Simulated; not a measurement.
# NiS2O8, a composed functional: a self-consistent calculation at fixed positions

Program: an electronic-structure code (development build), plane waves with its own PAW datasets. The cell is a known structure type with other elements put in, then strained and with its atoms displaced. It was generated, and needn't be a real material.

## Input

Lengths are in Å, energies in eV and positions fractional. Keys for the starting density, mixing and convergence are left out.

```yaml
crystal:
  lattice:
    - [-1.760767, 3.209249, 3.399572]
    - [3.729469, 0.045681, 0.065585]
    - [1.840696, 3.226464, -3.374053]
  atoms:
    - { symbol: Ni, position: [0.976138, 0.962398, 0.00745] }
    - { symbol: S, position: [0.393641, 0.869014, 0.638504] }
    - { symbol: S, position: [0.640894, 0.131483, 0.385514] }
    - { symbol: O, position: [0.686582, 0.015726, 0.674753] }
    - { symbol: O, position: [0.326884, 0.974457, 0.354206] }
    - { symbol: O, position: [0.279246, 0.454079, 0.733529] }
    - { symbol: O, position: [0.264287, 0.123983, 0.735477] }
    - { symbol: O, position: [0.73223, 0.89832, 0.273095] }
    - { symbol: O, position: [0.708491, 0.576261, 0.248095] }
    - { symbol: O, position: [0.87884, 0.358211, 0.071551] }
    - { symbol: O, position: [0.091078, 0.598603, 0.894205] }
kpoints:
  mp_grid: { grid: [4, 5, 4], shift: [0.0, 0.0, 0.5] }
magnetization:
  spin_polarized: false
scf:
  occupations: { method: cold, width: 0.1397 }
  lower_state_search: "off"
hamiltonian:
  pseudopotentials: { kind: paw }
  xc: { exchange: { b88: 0.75, pbe: 0.25 }, correlation: lyp }
basis:
  ecutwfc: 420
```

## Result

- Free energy: -12143.5215 eV per cell, -1103.9565 eV per atom (its zero depends on the PAW datasets)
- Energy extrapolated to zero smearing: -12143.5216 eV per cell
- Valence electrons: 78
- k-points at the start of the run: 40
- Spin: not polarised

Electrons near each atom are the smooth valence density's integral over a sphere (radii in Å: Ni 1.38, S 1.32, O 0.95). The spheres may overlap, only waves up to 11 Å⁻¹ are summed, and the values aren't ionic charges.

| Atom | Electrons |
|---|---|
| Ni 1 | 19.40 |
| S 2 | 12.85 |
| S 3 | 12.43 |
| O 4 | 6.65 |
| O 5 | 6.53 |
| O 6 | 6.84 |
| O 7 | 6.62 |
| O 8 | 6.82 |
| O 9 | 6.66 |
| O 10 | 6.18 |
| O 11 | 6.15 |

Long-wave Fourier components of the smooth valence density, as its integral over the cell times exp(-iG·r), in electrons:

| h k l | d, Å | Re | Im |
|---|---|---|---|
| 1 0 0 | 4.703 | 10.5 | 3.81 |
| 0 0 1 | 4.668 | 12.0 | 1.15 |
| 1 0 -1 | 3.418 | 8.56 | 3.08 |
| 0 1 0 | 3.323 | 18.8 | 3.05 |
| 0 1 1 | 3.260 | 4.24 | 0.58 |
| 1 -1 -1 | 3.224 | 18.4 | 0.36 |
| 1 0 1 | 3.217 | 41.4 | 3.57 |
| 1 -1 0 | 3.191 | 4.63 | 1.15 |
| 1 1 0 | 2.402 | 1.89 | 4.72 |
| 0 1 -1 | 2.365 | -2.29 | 3.32 |
| 2 0 0 | 2.351 | -5.09 | 3.65 |
| 1 1 1 | 2.341 | 2.91 | 2.03 |
| 0 0 2 | 2.334 | -2.23 | -0.25 |
| 1 -1 -2 | 2.318 | -2.45 | 0.25 |

This state isn't known to be the ground state.
